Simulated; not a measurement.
# Ni2Cr4O8, PBE +U: a self-consistent calculation at fixed positions

Program: an electronic-structure code (development build), plane waves with its own PAW datasets. The cell matches entry 1011030 of the Crystallography Open Database, at 0.967 times its volume per atom.

## Input

Lengths are in Å, energies in eV and positions fractional. Keys for the starting density, mixing and convergence are left out.

```yaml
crystal:
  lattice:
    - [0.0, 4.10366287, 4.10366287]
    - [4.10366287, 0.0, 4.10366287]
    - [4.10366287, 4.10366287, 0.0]
  atoms:
    - { symbol: Ni, position: [0.0, 0.0, 0.0], spin: 2.0 }
    - { symbol: Ni, position: [0.25, 0.25, 0.25], spin: 2.0 }
    - { symbol: Cr, position: [0.625, 0.625, 0.625], spin: 3.0 }
    - { symbol: Cr, position: [0.125, 0.625, 0.625], spin: -3.0 }
    - { symbol: Cr, position: [0.625, 0.625, 0.125], spin: -3.0 }
    - { symbol: Cr, position: [0.625, 0.125, 0.625], spin: -3.0 }
    - { symbol: O, position: [0.375, 0.375, 0.375], spin: 0.0 }
    - { symbol: O, position: [0.375, 0.875, 0.875], spin: 0.0 }
    - { symbol: O, position: [0.375, 0.375, 0.875], spin: 0.0 }
    - { symbol: O, position: [0.875, 0.375, 0.875], spin: 0.0 }
    - { symbol: O, position: [0.875, 0.375, 0.375], spin: 0.0 }
    - { symbol: O, position: [0.875, 0.875, 0.875], spin: 0.0 }
    - { symbol: O, position: [0.375, 0.875, 0.375], spin: 0.0 }
    - { symbol: O, position: [0.875, 0.875, 0.375], spin: 0.0 }
kpoints:
  mp_grid: { grid: [4, 4, 4], shift: [0.0, 0.0, 0.0] }
magnetization:
  spin_polarized: true
scf:
  occupations: { method: fermi_dirac }
hamiltonian:
  pseudopotentials: { kind: paw }
  xc: pbe
  hubbard:
    projectors: all-electron-ortho-atomic
    sites:
      - { species: Cr, l: d, u_eff: 2.15 }
      - { species: Ni, l: d, u_eff: 2.13 }
basis:
  ecutwfc: 420
```

## Result

- Free energy: -29723.0772 eV per cell, -2123.0769 eV per atom (its zero depends on the PAW datasets)
- Energy extrapolated to zero smearing: -29723.0647 eV per cell
- Valence electrons: 140
- k-points at the start of the run: 13
- Spin: collinear
- Total spin moment of the cell: about -2.0 μB

Electrons near each atom are the smooth valence density's integral over a sphere (radii in Å: Ni 1.38, Cr 1.40, O 0.95). The spheres may overlap, only waves up to 11 Å⁻¹ are summed, and the values aren't ionic charges. The spin moments are the program's own, from other spheres that don't overlap.

| Atom | Electrons | Spin moment, μB |
|---|---|---|
| Ni 1 | 19.14 | 1.44 |
| Ni 2 | 19.14 | 1.44 |
| Cr 3 | 13.78 | 2.49 |
| Cr 4 | 13.79 | -2.48 |
| Cr 5 | 13.79 | -2.48 |
| Cr 6 | 13.79 | -2.48 |
| O 7 | 5.79 | 0.07 |
| O 8 | 5.78 | 0.08 |
| O 9 | 5.78 | 0.08 |
| O 10 | 5.78 | 0.08 |
| O 11 | 5.78 | 0.08 |
| O 12 | 5.79 | 0.07 |
| O 13 | 5.78 | 0.08 |
| O 14 | 5.78 | 0.08 |

Long-wave Fourier components of the smooth valence density, as its integral over the cell times exp(-iG·r), in electrons:

| h k l | d, Å | Re | Im |
|---|---|---|---|
| 0 0 1 | 4.739 | -0.56 | 0.56 |
| 0 1 0 | 4.739 | -0.56 | 0.56 |
| 1 0 0 | 4.739 | -0.56 | 0.56 |
| 1 1 1 | 4.739 | -0.63 | -0.63 |
| 0 1 1 | 4.104 | 0.00 | -0.03 |
| 1 0 1 | 4.104 | 0.00 | -0.03 |
| 1 1 0 | 4.104 | 0.00 | -0.03 |
| 1 2 1 | 2.902 | 26.4 | 0.00 |
| 2 1 1 | 2.902 | 26.4 | 0.00 |
| 0 1 -1 | 2.902 | 26.5 | 0.00 |
| 1 0 -1 | 2.902 | 26.5 | 0.00 |
| 1 1 2 | 2.902 | 26.4 | 0.00 |
| 1 -1 0 | 2.902 | 26.5 | 0.00 |
| 1 1 -1 | 2.475 | 23.7 | -23.7 |

This state isn't known to be the ground state.
